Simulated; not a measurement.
# WGe2, PBE with spin-orbit coupling: a self-consistent calculation at fixed positions

Program: an electronic-structure code (development build), plane waves with its own PAW datasets. The cell matches entry 1539031 of the Crystallography Open Database, at 0.961 times its volume per atom.

## Input

Lengths are in Å, energies in eV and positions fractional. Keys for the starting density, mixing and convergence are left out.

```yaml
crystal:
  lattice:
    - [-1.63790855, 1.63790855, 4.40064586]
    - [1.63790855, -1.63790855, 4.40064586]
    - [1.63790855, 1.63790855, -4.40064586]
  atoms:
    - { symbol: W, position: [0.0, 0.0, 0.0], spin: 1, spin_axis: [0.32936, 0.32936, -0.8849] }
    - { symbol: Ge, position: [0.333, 0.333, 0.0] }
    - { symbol: Ge, position: [0.667, 0.667, 0.0] }
kpoints:
  mp_grid: { grid: [6, 6, 8], shift: [0.5, 0.5, 0.5] }
magnetization:
  noncollinear: true
  spin_orbit: true
scf:
  occupations: { method: fermi_dirac, width: 0.0123 }
hamiltonian:
  pseudopotentials: { kind: paw_fr }
  xc: pbe
basis:
  ecutwfc: 420
```

## Result

- Free energy: -18999.1700 eV per cell, -6333.0567 eV per atom (its zero depends on the PAW datasets)
- Energy extrapolated to zero smearing: -18999.1695 eV per cell
- Valence electrons: 42
- k-points at the start of the run: 84
- Spin: spinor wavefunctions
- Total spin moment of the cell: about (0.0, 0.0, 0.0) μB

Electrons near each atom are the smooth valence density's integral over a sphere (radii in Å: W 1.40, Ge 1.40). The spheres may overlap, only waves up to 11 Å⁻¹ are summed, and the values aren't ionic charges. The spin moments are the program's own, under a smooth weight round each atom that overlaps its neighbours', so an atom can show some of a neighbour's spin and they needn't add up to the total.

| Atom | Electrons | Spin moment (x, y, z), μB |
|---|---|---|
| W 1 | 12.41 | 0.01, 0.01, -0.02 |
| Ge 2 | 13.20 | 0.00, 0.00, 0.00 |
| Ge 3 | 13.20 | 0.00, 0.00, 0.00 |

Long-wave Fourier components of the smooth valence density, as its integral over the cell times exp(-iG·r), in electrons:

| h k l | d, Å | Re | Im |
|---|---|---|---|
| 1 1 -1 | 4.401 | -1.38 | 0.00 |
| 0 1 -1 | 3.070 | -2.24 | 0.00 |
| 0 1 0 | 3.070 | -2.24 | 0.00 |
| 1 0 0 | 3.070 | -2.24 | 0.00 |
| 1 0 -1 | 3.070 | -2.24 | 0.00 |
| 0 0 1 | 2.316 | 21.4 | 0.00 |
| 1 -1 0 | 2.316 | 21.4 | 0.00 |
| 2 2 -2 | 2.200 | -3.18 | 0.00 |
| 1 2 -2 | 2.185 | 20.2 | 0.00 |
| 1 2 -1 | 2.185 | 20.2 | 0.00 |
| 2 1 -1 | 2.185 | 20.2 | 0.00 |
| 2 1 -2 | 2.185 | 20.2 | 0.00 |
| 0 2 -1 | 2.050 | -3.43 | 0.00 |
| 1 1 0 | 2.050 | -3.44 | 0.00 |

This state isn't known to be the ground state.
